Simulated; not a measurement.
# Os2F4, r2SCAN: a self-consistent calculation at fixed positions

Program: an electronic-structure code (development build), plane waves with its own PAW datasets. The cell is a known structure type with other elements put in, then strained and with its atoms displaced. It was generated, and needn't be a real material.

## Input

Lengths are in Å, energies in eV and positions fractional. Keys for the starting density, mixing and convergence are left out.

```yaml
crystal:
  lattice:
    - [4.883631, -0.004482, -0.00322]
    - [-0.004482, 4.887045, -0.005803]
    - [-0.002136, -0.003849, 3.234918]
  atoms:
    - { symbol: Os, position: [0.013747, 0.029488, 0.034074] }
    - { symbol: Os, position: [0.532641, 0.481344, 0.560531] }
    - { symbol: F, position: [0.274247, 0.296482, 0.995467] }
    - { symbol: F, position: [0.192138, 0.784371, 0.452914] }
    - { symbol: F, position: [0.71014, 0.663255, 0.933698] }
    - { symbol: F, position: [0.813827, 0.19847, 0.501473] }
kpoints:
  mp_grid: { grid: [4, 4, 6], shift: [0.0, 0.5, 0.5] }
magnetization:
  spin_polarized: false
scf:
  occupations: { method: fermi_dirac }
  lower_state_search: "off"
hamiltonian:
  pseudopotentials: { kind: paw }
  xc: r2scan
basis:
  ecutwfc: 500
```

## Result

- Free energy: -26022.1602 eV per cell, -4337.0267 eV per atom (its zero depends on the PAW datasets)
- Energy extrapolated to zero smearing: -26022.1311 eV per cell
- Valence electrons: 60
- k-points at the start of the run: 48
- Spin: not polarised

Electrons near each atom are the smooth valence density's integral over a sphere (radii in Å: Os 1.40, F 0.96). The spheres may overlap, only waves up to 11 Å⁻¹ are summed, and the values aren't ionic charges.

| Atom | Electrons |
|---|---|
| Os 1 | 15.16 |
| Os 2 | 15.36 |
| F 3 | 6.87 |
| F 4 | 6.75 |
| F 5 | 6.93 |
| F 6 | 6.85 |

Long-wave Fourier components of the smooth valence density, as its integral over the cell times exp(-iG·r), in electrons:

| h k l | d, Å | Re | Im |
|---|---|---|---|
| 0 1 0 | 4.887 | -1.87 | -4.24 |
| 1 0 0 | 4.884 | 2.39 | 1.24 |
| 1 -1 0 | 3.458 | 22.0 | -2.47 |
| 1 1 0 | 3.451 | 22.3 | -4.85 |
| 0 0 1 | 3.235 | 0.29 | 2.37 |
| 0 1 -1 | 2.700 | 8.90 | 4.65 |
| 1 0 -1 | 2.699 | 13.9 | 2.89 |
| 1 0 1 | 2.695 | 5.55 | -8.55 |
| 0 1 1 | 2.695 | 8.70 | -7.56 |
| 0 2 0 | 2.443 | -0.47 | -3.47 |
| 2 0 0 | 2.442 | -1.77 | -4.84 |
| 1 1 -1 | 2.363 | -17.2 | -0.94 |
| 1 -1 1 | 2.363 | 17.2 | 5.56 |
| 1 -1 -1 | 2.361 | 15.6 | -2.57 |

This state isn't known to be the ground state.
